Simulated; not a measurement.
# Ba6In4O12, a composed functional: a self-consistent calculation at fixed positions

Program: an electronic-structure code (development build), plane waves with its own PAW datasets. The cell is a slab in vacuum. It was generated, and needn't be a real material.

## Input

Lengths are in Å, energies in eV and positions fractional. Keys for the starting density, mixing and convergence are left out.

```yaml
crystal:
  lattice:
    - [4.06864, 0.0, 0.0]
    - [1.640722, -10.566264, 0.0]
    - [0.0, 0.0, 17.914236]
  atoms:
    - { symbol: Ba, position: [0.528813, 0.976212, 0.084222] }
    - { symbol: Ba, position: [0.473971, 0.888103, 0.302928] }
    - { symbol: Ba, position: [0.661375, 0.612651, 0.032902] }
    - { symbol: Ba, position: [0.640255, 0.55555, 0.264994] }
    - { symbol: Ba, position: [0.314268, 0.330656, 0.122359] }
    - { symbol: Ba, position: [0.288184, 0.25051, 0.344082] }
    - { symbol: In, position: [0.898391, 0.132529, 0.208959] }
    - { symbol: In, position: [0.878136, 0.067211, 0.441982] }
    - { symbol: In, position: [0.114068, 0.747592, 0.169008] }
    - { symbol: In, position: [0.044568, 0.666679, 0.392493] }
    - { symbol: O, position: [0.89958, 0.141332, 0.096474] }
    - { symbol: O, position: [0.879105, 0.071758, 0.31789] }
    - { symbol: O, position: [0.439053, 0.097797, 0.213414] }
    - { symbol: O, position: [0.343029, 0.0372, 0.430287] }
    - { symbol: O, position: [0.090133, 0.822251, 0.05946] }
    - { symbol: O, position: [0.075241, 0.734, 0.279789] }
    - { symbol: O, position: [0.551951, 0.778578, 0.164351] }
    - { symbol: O, position: [0.542477, 0.712907, 0.398593] }
    - { symbol: O, position: [0.816841, 0.394253, 0.005382] }
    - { symbol: O, position: [0.762551, 0.331205, 0.233449] }
    - { symbol: O, position: [0.191117, 0.55528, 0.147877] }
    - { symbol: O, position: [0.191242, 0.475682, 0.371751] }
kpoints:
  mp_grid: { grid: [5, 2, 1], shift: [0.5, 0.5, 0.0] }
magnetization:
  spin_polarized: false
scf:
  occupations: { method: gaussian, width: 0.28 }
  lower_state_search: "off"
hamiltonian:
  pseudopotentials: { kind: paw }
  xc: { exchange: { rpw86: 0.72, slater: 0.28 }, correlation: vwn5 }
basis:
  ecutwfc: 420
```

## Result

- Free energy: -65364.4062 eV per cell, -2971.1094 eV per atom (its zero depends on the PAW datasets)
- Energy extrapolated to zero smearing: -65364.2640 eV per cell
- Valence electrons: 184
- k-points at the start of the run: 5
- Spin: not polarised

Electrons near each atom are the smooth valence density's integral over a sphere (radii in Å: Ba 1.40, In 1.40, O 0.95). The spheres may overlap, only waves up to 11 Å⁻¹ are summed, and the values aren't ionic charges.

| Atom | Electrons |
|---|---|
| Ba 1 | 7.47 |
| Ba 2 | 7.50 |
| Ba 3 | 7.40 |
| Ba 4 | 7.47 |
| Ba 5 | 7.43 |
| Ba 6 | 7.44 |
| In 7 | 12.07 |
| In 8 | 11.71 |
| In 9 | 12.23 |
| In 10 | 11.66 |
| O 11 | 5.65 |
| O 12 | 5.70 |
| O 13 | 5.77 |
| O 14 | 5.67 |
| O 15 | 5.61 |
| O 16 | 5.79 |
| O 17 | 5.81 |
| O 18 | 5.66 |
| O 19 | 5.43 |
| O 20 | 5.66 |
| O 21 | 5.68 |
| O 22 | 5.62 |

Long-wave Fourier components of the smooth valence density, as its integral over the cell times exp(-iG·r), in electrons:

| h k l | d, Å | Re | Im |
|---|---|---|---|
| 0 0 1 | 17.914 | 10.1 | -125 |
| 0 1 0 | 10.566 | 11.5 | 10.9 |
| 0 1 1 | 9.101 | -2.97 | -7.45 |
| 0 1 -1 | 9.101 | -17.5 | 10.2 |
| 0 0 2 | 8.957 | -18.6 | -3.21 |
| 0 1 2 | 6.832 | -1.72 | 0.12 |
| 0 1 -2 | 6.832 | 0.64 | 3.45 |
| 0 0 3 | 5.971 | 1.12 | -30.6 |
| 0 2 0 | 5.283 | -8.12 | -30.5 |
| 0 1 3 | 5.199 | -4.38 | -0.96 |
| 0 1 -3 | 5.199 | -24.8 | 9.48 |
| 0 2 1 | 5.067 | -31.1 | 29.9 |
| 0 2 -1 | 5.067 | 13.8 | 5.26 |
| 0 2 2 | 4.551 | 26.1 | 15.2 |

This state isn't known to be the ground state.
